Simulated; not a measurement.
# NaBeH3, PBE: a self-consistent calculation at fixed positions

Program: an electronic-structure code (development build), plane waves with its own PAW datasets. The cell matches entry 4343940 of the Crystallography Open Database, at 1.046 times its volume per atom.

## Input

Lengths are in Å, energies in eV and positions fractional. Keys for the starting density, mixing and convergence are left out.

```yaml
crystal:
  lattice:
    - [3.315287, 0.0, 0.0]
    - [0.0, 3.315287, 0.0]
    - [0.0, 0.0, 3.315287]
  atoms:
    - { symbol: Na, position: [0.5, 0.5, 0.5] }
    - { symbol: Be, position: [0.0, 0.0, 0.0] }
    - { symbol: H, position: [0.0, 0.0, 0.5] }
    - { symbol: H, position: [0.5, 0.0, 0.0] }
    - { symbol: H, position: [0.0, 0.5, 0.0] }
kpoints:
  mp_grid: { grid: [5, 5, 5], shift: [0.5, 0.5, 0.5] }
magnetization:
  spin_polarized: false
scf:
  occupations: { method: fermi_dirac }
  lower_state_search: "off"
hamiltonian:
  pseudopotentials: { kind: paw }
  xc: pbe
basis:
  ecutwfc: 420
```

## Result

- Free energy: -1627.0542 eV per cell, -325.4108 eV per atom (its zero depends on the PAW datasets)
- Energy extrapolated to zero smearing: -1627.0542 eV per cell
- Valence electrons: 14
- k-points at the start of the run: 10
- Spin: not polarised

Electrons near each atom are the smooth valence density's integral over a sphere (radii in Å: Na 1.40, Be 1.31, H 0.66). The spheres may overlap, only waves up to 11 Å⁻¹ are summed, and the values aren't ionic charges.

| Atom | Electrons |
|---|---|
| Na 1 | 8.44 |
| Be 2 | 2.13 |
| H 3 | 0.71 |
| H 4 | 0.71 |
| H 5 | 0.71 |

Long-wave Fourier components of the smooth valence density, as its integral over the cell times exp(-iG·r), in electrons:

| h k l | d, Å | Re | Im |
|---|---|---|---|
| 0 0 1 | 3.315 | -5.45 | 0.00 |
| 0 1 0 | 3.315 | -5.45 | 0.00 |
| 1 0 0 | 3.315 | -5.45 | 0.00 |
| 0 1 1 | 2.344 | 5.48 | 0.00 |
| 0 1 -1 | 2.344 | 5.48 | 0.00 |
| 1 0 1 | 2.344 | 5.48 | 0.00 |
| 1 0 -1 | 2.344 | 5.48 | 0.00 |
| 1 1 0 | 2.344 | 5.48 | 0.00 |
| 1 -1 0 | 2.344 | 5.48 | 0.00 |
| 1 1 1 | 1.914 | -6.51 | 0.00 |
| 1 1 -1 | 1.914 | -6.51 | 0.00 |
| 1 -1 1 | 1.914 | -6.51 | 0.00 |
| 1 -1 -1 | 1.914 | -6.51 | 0.00 |
| 0 0 2 | 1.658 | 5.50 | 0.00 |

This state isn't known to be the ground state.
